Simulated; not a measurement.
# Cd2Al2O4, a composed functional: a self-consistent calculation at fixed positions

Program: an electronic-structure code (development build), plane waves with its own PAW datasets. The cell is a known structure type with other elements put in, at an estimated volume. It was generated, and needn't be a real material.

## Input

Lengths are in Å, energies in eV and positions fractional. Keys for the starting density, mixing and convergence are left out.

```yaml
crystal:
  lattice:
    - [2.931354, 0.0, 0.0]
    - [-1.465677, 2.53863, 0.0]
    - [0.0, 0.0, 11.517702]
  atoms:
    - { symbol: Cd, position: [0.3333, 0.6667, 0.25] }
    - { symbol: Cd, position: [0.6666, 0.3333, 0.75] }
    - { symbol: Al, position: [0.0, 0.0, 0.0] }
    - { symbol: Al, position: [0.0, 0.0, 0.5] }
    - { symbol: O, position: [0.3333, 0.6667, 0.0765] }
    - { symbol: O, position: [0.6666, 0.3333, 0.5765] }
    - { symbol: O, position: [0.3333, 0.6667, 0.4235] }
    - { symbol: O, position: [0.6667, 0.3334, 0.9235] }
kpoints:
  mp_grid: { grid: [7, 7, 2], shift: [0.0, 0.0, 0.5] }
magnetization:
  spin_polarized: false
scf:
  occupations: { method: fermi_dirac, width: 0.0161 }
  lower_state_search: "off"
hamiltonian:
  pseudopotentials: { kind: paw }
  xc: { exchange: rpbe, correlation: pbe }
basis:
  ecutwfc: 420
```

## Result

- Free energy: -19885.7843 eV per cell, -2485.7230 eV per atom (its zero depends on the PAW datasets)
- Energy extrapolated to zero smearing: -19885.7816 eV per cell
- Valence electrons: 70
- k-points at the start of the run: 49
- Spin: not polarised

Electrons near each atom are the smooth valence density's integral over a sphere (radii in Å: Cd 1.40, Al 1.40, O 0.95). The spheres may overlap, only waves up to 11 Å⁻¹ are summed, and the values aren't ionic charges.

| Atom | Electrons |
|---|---|
| Cd 1 | 19.21 |
| Cd 2 | 19.21 |
| Al 3 | 3.88 |
| Al 4 | 3.88 |
| O 5 | 5.91 |
| O 6 | 5.91 |
| O 7 | 5.91 |
| O 8 | 5.91 |

Long-wave Fourier components of the smooth valence density, as its integral over the cell times exp(-iG·r), in electrons:

| h k l | d, Å | Re | Im |
|---|---|---|---|
| 0 0 2 | 5.759 | -18.8 | 0.00 |
| 0 0 4 | 2.879 | 21.1 | 0.00 |
| 0 1 0 | 2.539 | -19.5 | 0.00 |
| 1 0 0 | 2.539 | -19.5 | -0.01 |
| 1 -1 0 | 2.539 | -19.5 | -0.01 |
| 0 1 1 | 2.479 | 26.3 | 0.00 |
| 0 1 -1 | 2.479 | -26.3 | 0.00 |
| 1 0 1 | 2.479 | -26.3 | -0.01 |
| 1 0 -1 | 2.479 | 26.3 | 0.01 |
| 1 -1 1 | 2.479 | 26.3 | 0.01 |
| 1 -1 -1 | 2.479 | -26.3 | -0.01 |
| 0 1 2 | 2.323 | 6.75 | 0.00 |
| 0 1 -2 | 2.323 | 6.75 | 0.00 |
| 1 0 2 | 2.323 | 6.76 | 0.00 |

This state isn't known to be the ground state.
